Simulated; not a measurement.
# Pt4Si4Bi2, a composed functional: a self-consistent calculation at fixed positions

Program: an electronic-structure code (development build), plane waves with its own PAW datasets. The cell is a known structure type with other elements put in, then strained and with its atoms displaced. It was generated, and needn't be a real material.

## Input

Lengths are in Å, energies in eV and positions fractional. Keys for the starting density, mixing and convergence are left out.

```yaml
crystal:
  lattice:
    - [4.191257, 0.002481, 0.012033]
    - [0.002481, 4.181349, 0.015532]
    - [0.028228, 0.036438, 9.822828]
  atoms:
    - { symbol: Pt, position: [0.014637, 0.01787, 0.006584] }
    - { symbol: Pt, position: [0.509825, 0.531507, 0.989287] }
    - { symbol: Si, position: [0.038562, 0.005027, 0.512341] }
    - { symbol: Si, position: [0.501585, 0.506998, 0.508199] }
    - { symbol: Pt, position: [0.974355, 0.547527, 0.397833] }
    - { symbol: Pt, position: [0.469678, 0.032033, 0.5942] }
    - { symbol: Si, position: [0.024521, 0.512179, 0.138069] }
    - { symbol: Si, position: [0.519229, 0.941767, 0.8494] }
    - { symbol: Bi, position: [0.016146, 0.501826, 0.737858] }
    - { symbol: Bi, position: [0.428446, 0.026611, 0.286809] }
kpoints:
  mp_grid: { grid: [4, 4, 2], shift: [0.0, 0.5, 0.5] }
magnetization:
  spin_polarized: false
scf:
  occupations: { method: gaussian, width: 0.0235 }
  lower_state_search: "off"
hamiltonian:
  pseudopotentials: { kind: paw }
  xc: { exchange: { rpw86: 0.28, rpbe: 0.72 }, correlation: vwn5 }
basis:
  ecutwfc: 420
```

## Result

- Free energy: -78268.4585 eV per cell, -7826.8458 eV per atom (its zero depends on the PAW datasets)
- Energy extrapolated to zero smearing: -78268.4572 eV per cell
- Valence electrons: 118
- k-points at the start of the run: 16
- Spin: not polarised

Electrons near each atom are the smooth valence density's integral over a sphere (radii in Å: Pt 1.40, Si 1.40, Bi 1.40). The spheres may overlap, only waves up to 11 Å⁻¹ are summed, and the values aren't ionic charges.

| Atom | Electrons |
|---|---|
| Pt 1 | 17.11 |
| Pt 2 | 17.22 |
| Si 3 | 4.87 |
| Si 4 | 4.43 |
| Pt 5 | 17.55 |
| Pt 6 | 17.89 |
| Si 7 | 3.62 |
| Si 8 | 3.77 |
| Bi 9 | 12.80 |
| Bi 10 | 12.85 |

Long-wave Fourier components of the smooth valence density, as its integral over the cell times exp(-iG·r), in electrons:

| h k l | d, Å | Re | Im |
|---|---|---|---|
| 0 0 1 | 9.822 | -0.68 | 0.70 |
| 0 0 2 | 4.911 | 21.4 | 3.89 |
| 1 0 0 | 4.191 | 0.97 | -6.96 |
| 0 1 0 | 4.181 | 0.26 | 1.80 |
| 1 0 1 | 3.863 | 0.79 | 0.55 |
| 0 1 1 | 3.857 | -0.67 | -2.10 |
| 1 0 -1 | 3.847 | 2.70 | 2.29 |
| 0 1 -1 | 3.837 | -3.51 | 4.17 |
| 0 0 3 | 3.274 | 31.8 | -0.14 |
| 1 0 2 | 3.197 | -5.26 | 14.8 |
| 0 1 2 | 3.195 | -3.44 | -14.1 |
| 1 0 -2 | 3.179 | 0.57 | -8.56 |
| 0 1 -2 | 3.172 | 7.56 | 18.2 |
| 1 1 0 | 2.962 | -15.6 | -5.10 |

This state isn't known to be the ground state.
